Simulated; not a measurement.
# Yb2Bi2Sn2, RPBE: a self-consistent calculation at fixed positions

Program: an electronic-structure code (development build), plane waves with its own PAW datasets. The cell is a known structure type with other elements put in, then strained and with its atoms displaced. It was generated, and needn't be a real material.

## Input

Lengths are in Å, energies in eV and positions fractional. Keys for the starting density, mixing and convergence are left out.

```yaml
crystal:
  lattice:
    - [2.568867, 4.53456, 0.01887]
    - [-2.498344, 4.493843, 0.144392]
    - [-0.20185, 0.151578, 8.25234]
  atoms:
    - { symbol: Yb, position: [0.072514, 0.971308, 0.222951] }
    - { symbol: Yb, position: [0.976497, 0.074314, 0.727962] }
    - { symbol: Bi, position: [0.363738, 0.267982, 0.073436] }
    - { symbol: Bi, position: [0.706071, 0.627343, 0.543923] }
    - { symbol: Sn, position: [0.385277, 0.294953, 0.469013] }
    - { symbol: Sn, position: [0.695515, 0.652953, 0.964159] }
kpoints:
  mp_grid: { grid: [4, 4, 3], shift: [0.0, 0.0, 0.5] }
magnetization:
  spin_polarized: false
scf:
  occupations: { method: fermi_dirac }
  lower_state_search: "off"
hamiltonian:
  pseudopotentials: { kind: paw }
  xc: rpbe
basis:
  ecutwfc: 420
```

## Result

- Free energy: -64504.4413 eV per cell, -10750.7402 eV per atom (its zero depends on the PAW datasets)
- Energy extrapolated to zero smearing: -64504.3300 eV per cell
- Valence electrons: 106
- k-points at the start of the run: 26
- Spin: not polarised

Electrons near each atom are the smooth valence density's integral over a sphere (radii in Å: Yb 1.40, Bi 1.40, Sn 1.40). The spheres may overlap, only waves up to 11 Å⁻¹ are summed, and the values aren't ionic charges.

| Atom | Electrons |
|---|---|
| Yb 1 | 22.01 |
| Yb 2 | 22.03 |
| Bi 3 | 12.94 |
| Bi 4 | 12.95 |
| Sn 5 | 12.24 |
| Sn 6 | 12.22 |

Long-wave Fourier components of the smooth valence density, as its integral over the cell times exp(-iG·r), in electrons:

| h k l | d, Å | Re | Im |
|---|---|---|---|
| 0 0 1 | 8.241 | -0.29 | -1.85 |
| 1 1 0 | 4.511 | 14.0 | -12.1 |
| 1 0 0 | 4.447 | 15.3 | -0.47 |
| 0 1 0 | 4.383 | 18.8 | -9.85 |
| 0 0 2 | 4.120 | -2.66 | -17.1 |
| 1 1 1 | 4.021 | 7.97 | -0.64 |
| 0 1 1 | 3.971 | 5.40 | -0.67 |
| 1 0 -1 | 3.956 | 21.5 | -7.10 |
| 1 1 -1 | 3.897 | -12.0 | -2.80 |
| 1 0 1 | 3.873 | -19.0 | 2.28 |
| 0 1 -1 | 3.775 | 1.88 | 6.87 |
| 1 1 2 | 3.100 | -46.7 | 1.21 |
| 0 1 2 | 3.098 | -46.2 | -5.64 |
| 1 0 -2 | 3.062 | -39.3 | 17.1 |

This state isn't known to be the ground state.
